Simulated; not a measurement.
# Ge4Yb4Ni4, a composed functional: a self-consistent calculation at fixed positions

Program: an electronic-structure code (development build), plane waves with its own PAW datasets. The cell is a known structure type with other elements put in, at an estimated volume. It was generated, and needn't be a real material.

## Input

Lengths are in Å, energies in eV and positions fractional. Keys for the starting density, mixing and convergence are left out.

```yaml
crystal:
  lattice:
    - [6.667877, 0.0, 0.0]
    - [0.0, 4.205454, 0.0]
    - [0.0, 0.0, 7.242252]
  atoms:
    - { symbol: Ge, position: [0.301, 0.25, 0.41] }
    - { symbol: Ge, position: [0.199, 0.75, 0.91] }
    - { symbol: Ge, position: [0.801, 0.25, 0.09] }
    - { symbol: Ge, position: [0.699, 0.75, 0.59] }
    - { symbol: Yb, position: [0.0, 0.25, 0.7] }
    - { symbol: Yb, position: [0.5, 0.75, 0.2] }
    - { symbol: Yb, position: [0.5, 0.25, 0.8] }
    - { symbol: Yb, position: [0.0, 0.75, 0.3] }
    - { symbol: Ni, position: [0.199, 0.25, 0.09] }
    - { symbol: Ni, position: [0.301, 0.75, 0.59] }
    - { symbol: Ni, position: [0.699, 0.25, 0.41] }
    - { symbol: Ni, position: [0.801, 0.75, 0.91] }
kpoints:
  mp_grid: { grid: [3, 4, 3], shift: [0.5, 0.5, 0.0] }
magnetization:
  spin_polarized: false
scf:
  occupations: { method: fermi_dirac }
  lower_state_search: "off"
hamiltonian:
  pseudopotentials: { kind: paw }
  xc: { exchange: { rpw86: 0.73, pbe: 0.27 }, correlation: pbe }
basis:
  ecutwfc: 420
```

## Result

- Free energy: -96099.5184 eV per cell, -8008.2932 eV per atom (its zero depends on the PAW datasets)
- Energy extrapolated to zero smearing: -96099.2205 eV per cell
- Valence electrons: 224
- k-points at the start of the run: 8
- Spin: not polarised

Electrons near each atom are the smooth valence density's integral over a sphere (radii in Å: Ge 1.40, Yb 1.40, Ni 1.38). The spheres may overlap, only waves up to 11 Å⁻¹ are summed, and the values aren't ionic charges.

| Atom | Electrons |
|---|---|
| Ge 1 | 13.26 |
| Ge 2 | 13.26 |
| Ge 3 | 13.26 |
| Ge 4 | 13.26 |
| Yb 5 | 22.14 |
| Yb 6 | 22.14 |
| Yb 7 | 22.14 |
| Yb 8 | 22.14 |
| Ni 9 | 17.82 |
| Ni 10 | 17.82 |
| Ni 11 | 17.82 |
| Ni 12 | 17.82 |

Long-wave Fourier components of the smooth valence density, as its integral over the cell times exp(-iG·r), in electrons:

| h k l | d, Å | Re | Im |
|---|---|---|---|
| 1 0 1 | 4.905 | 4.70 | 0.00 |
| 1 0 -1 | 4.905 | 4.70 | 0.00 |
| 0 1 1 | 3.637 | 14.4 | 0.00 |
| 0 1 -1 | 3.637 | -14.4 | 0.00 |
| 0 0 2 | 3.621 | -15.4 | 0.00 |
| 2 0 0 | 3.334 | -9.36 | 0.00 |
| 1 1 1 | 3.193 | -12.8 | 0.00 |
| 1 1 -1 | 3.193 | -12.8 | 0.00 |
| 1 -1 1 | 3.193 | 12.8 | 0.00 |
| 1 -1 -1 | 3.193 | 12.8 | 0.00 |
| 1 0 2 | 3.182 | -13.8 | 0.00 |
| 1 0 -2 | 3.182 | 13.8 | 0.00 |
| 2 0 1 | 3.029 | -5.02 | 0.00 |
| 2 0 -1 | 3.029 | 5.02 | 0.00 |

This state isn't known to be the ground state.
